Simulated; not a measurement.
# Y2O4Ni2, RPBE +U: a self-consistent calculation at fixed positions

Program: an electronic-structure code (development build), plane waves with its own PAW datasets. The cell is a known structure type with other elements put in, then strained and with its atoms displaced. It was generated, and needn't be a real material.

## Input

Lengths are in Å, energies in eV and positions fractional. Keys for the starting density, mixing and convergence are left out.

```yaml
crystal:
  lattice:
    - [1.732569, 3.019368, -0.018282]
    - [-1.727464, 3.016421, 0.020385]
    - [-0.124598, 0.003913, 11.129664]
  atoms:
    - { symbol: "Y", position: [0.979956, 0.976921, 0.993686] }
    - { symbol: "Y", position: [0.89494, 0.060627, 0.485457] }
    - { symbol: O, position: [0.378833, 0.335512, 0.083236] }
    - { symbol: O, position: [0.671727, 0.684467, 0.598479] }
    - { symbol: O, position: [0.271202, 0.362245, 0.407821] }
    - { symbol: O, position: [0.625587, 0.717151, 0.910522] }
    - { symbol: Ni, position: [0.280002, 0.376851, 0.261047] }
    - { symbol: Ni, position: [0.625882, 0.675776, 0.763025] }
kpoints:
  mp_grid: { grid: [6, 6, 2], shift: [0.5, 0.0, 0.5] }
magnetization:
  spin_polarized: true
scf:
  occupations: { method: cold, width: 0.1726 }
hamiltonian:
  pseudopotentials: { kind: paw }
  xc: rpbe
  hubbard:
    projectors: all-electron-ortho-atomic
    sites: [{ species: Ni, l: d, u_eff: 3.1 }, { species: O, l: p, u_eff: 0.0 }]
    v: [{ species: [Ni, O], l: [d, p], v: 1.28, r_cut: 1.962 }]
basis:
  ecutwfc: 420
```

## Result

- Free energy: -21681.3938 eV per cell, -2710.1742 eV per atom (its zero depends on the PAW datasets)
- Energy extrapolated to zero smearing: -21681.3948 eV per cell
- Valence electrons: 82
- k-points at the start of the run: 36
- Spin: collinear
- Total spin moment of the cell: about 2.0 μB

Electrons near each atom are the smooth valence density's integral over a sphere (radii in Å: Y 1.40, O 0.95, Ni 1.38). The spheres may overlap, only waves up to 11 Å⁻¹ are summed, and the values aren't ionic charges. The spin moments are the program's own, from other spheres that don't overlap.

| Atom | Electrons | Spin moment, μB |
|---|---|---|
| Y 1 | 9.34 | 0.00 |
| Y 2 | 9.22 | 0.01 |
| O 3 | 5.76 | 0.02 |
| O 4 | 5.73 | 0.03 |
| O 5 | 5.97 | 0.05 |
| O 6 | 5.95 | 0.05 |
| Ni 7 | 18.20 | 0.82 |
| Ni 8 | 18.38 | 0.82 |

Long-wave Fourier components of the smooth valence density, as its integral over the cell times exp(-iG·r), in electrons:

| h k l | d, Å | Re | Im |
|---|---|---|---|
| 0 0 1 | 11.128 | 0.65 | -0.10 |
| 0 0 2 | 5.564 | -6.38 | 7.09 |
| 0 0 3 | 3.709 | 1.38 | -1.04 |
| 1 1 0 | 3.018 | -11.0 | 1.75 |
| 1 0 0 | 3.004 | -11.9 | -0.24 |
| 0 1 0 | 2.999 | -13.5 | 2.66 |
| 1 0 -1 | 2.914 | 27.4 | 7.62 |
| 1 1 1 | 2.913 | 33.8 | 0.86 |
| 1 1 -1 | 2.912 | -29.8 | -3.18 |
| 0 1 1 | 2.910 | -28.1 | 8.62 |
| 1 0 1 | 2.886 | -32.8 | -8.12 |
| 0 1 -1 | 2.881 | 31.1 | -0.34 |
| 0 0 4 | 2.782 | 23.5 | -5.33 |
| 1 0 -2 | 2.664 | 13.8 | 5.71 |

This state isn't known to be the ground state.
